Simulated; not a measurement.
# Cl4Ge2Nd2Co2AlC, a composed functional +U: a self-consistent calculation at fixed positions

Program: an electronic-structure code (development build), plane waves with its own PAW datasets. The cell is a stack of two films. It was generated, and needn't be a real material.

## Input

Lengths are in Å, energies in eV and positions fractional. Keys for the starting density, mixing and convergence are left out.

```yaml
crystal:
  lattice:
    - [4.588121, -0.054582, -0.040062]
    - [0.074292, -6.010555, -0.016655]
    - [-0.083286, 0.025439, 9.397922]
  atoms:
    - { symbol: Cl, position: [0.863567, 0.041609, 0.400826] }
    - { symbol: Cl, position: [0.856477, 0.548529, 0.403238] }
    - { symbol: Ge, position: [0.876138, 0.787224, 0.08364] }
    - { symbol: Ge, position: [0.353081, 0.289686, 0.24351] }
    - { symbol: Cl, position: [0.863804, 0.292943, 0.084233] }
    - { symbol: Cl, position: [0.355702, 0.803641, 0.24149] }
    - { symbol: Nd, position: [0.240465, 0.129148, 0.878754] }
    - { symbol: Nd, position: [0.729446, 0.637448, 0.770129] }
    - { symbol: Co, position: [0.25329, 0.922087, 0.605902] }
    - { symbol: Co, position: [0.243014, 0.341736, 0.607133] }
    - { symbol: Al, position: [0.744098, 0.135285, 0.60123] }
    - { symbol: C, position: [0.244155, 0.629242, 0.603286] }
kpoints:
  mp_grid: { grid: [4, 3, 2], shift: [0.0, 0.5, 0.0] }
magnetization:
  spin_polarized: false
scf:
  occupations: { method: fermi_dirac }
hamiltonian:
  pseudopotentials: { kind: paw }
  xc:
    exchange: { pbe: { weight: 1.0, kappa: 0.53, mu: 0.2692 } }
    correlation: lyp
  hubbard:
    projectors: all-electron-ortho-atomic
    sites:
      - { species: Co, l: d, u_eff: 4.57 }
      - { species: Nd, l: f, u_eff: 4.82 }
basis:
  ecutwfc: 420
```

## Result

- Free energy: -38750.1066 eV per cell, -3229.1756 eV per atom (its zero depends on the PAW datasets)
- Energy extrapolated to zero smearing: -38749.9255 eV per cell
- Valence electrons: 125
- k-points at the start of the run: 14
- Spin: not polarised

Electrons near each atom are the smooth valence density's integral over a sphere (radii in Å: Cl 1.28, Ge 1.40, Nd 1.40, Co 1.39, Al 1.40, C 1.06). The spheres may overlap, only waves up to 11 Å⁻¹ are summed, and the values aren't ionic charges.

| Atom | Electrons |
|---|---|
| Cl 1 | 6.36 |
| Cl 2 | 6.15 |
| Ge 3 | 12.54 |
| Ge 4 | 12.31 |
| Cl 5 | 6.23 |
| Cl 6 | 6.14 |
| Nd 7 | 11.61 |
| Nd 8 | 11.56 |
| Co 9 | 17.09 |
| Co 10 | 17.15 |
| Al 11 | 2.46 |
| C 12 | 3.86 |

Eigenvalues of the Hubbard occupation matrices (for one spin):

- Nd 7 4f: 0.00 0.00 0.00 0.01 0.01 0.78 0.98
- Nd 8 4f: 0.00 0.00 0.00 0.00 0.00 0.78 0.98
- Co 9 3d: 0.68 0.74 0.82 0.88 0.92
- Co 10 3d: 0.68 0.74 0.82 0.88 0.90

Long-wave Fourier components of the smooth valence density, as its integral over the cell times exp(-iG·r), in electrons:

| h k l | d, Å | Re | Im |
|---|---|---|---|
| 0 0 1 | 9.397 | -12.8 | 8.31 |
| 0 1 0 | 6.009 | 4.90 | -3.92 |
| 0 1 -1 | 5.074 | 5.10 | 3.01 |
| 0 1 1 | 5.051 | -0.36 | 5.28 |
| 0 0 2 | 4.698 | -5.96 | -27.6 |
| 1 0 0 | 4.587 | 7.93 | -24.7 |
| 1 0 -1 | 4.151 | -9.79 | 21.9 |
| 1 0 1 | 4.094 | 18.1 | 21.8 |
| 0 1 -2 | 3.711 | 2.73 | 2.16 |
| 0 1 2 | 3.692 | 13.2 | 2.30 |
| 1 1 0 | 3.689 | -21.5 | -4.85 |
| 1 -1 0 | 3.604 | 25.5 | -17.8 |
| 1 1 -1 | 3.454 | -23.4 | 7.33 |
| 1 1 1 | 3.414 | 13.4 | -2.81 |

This state isn't known to be the ground state.
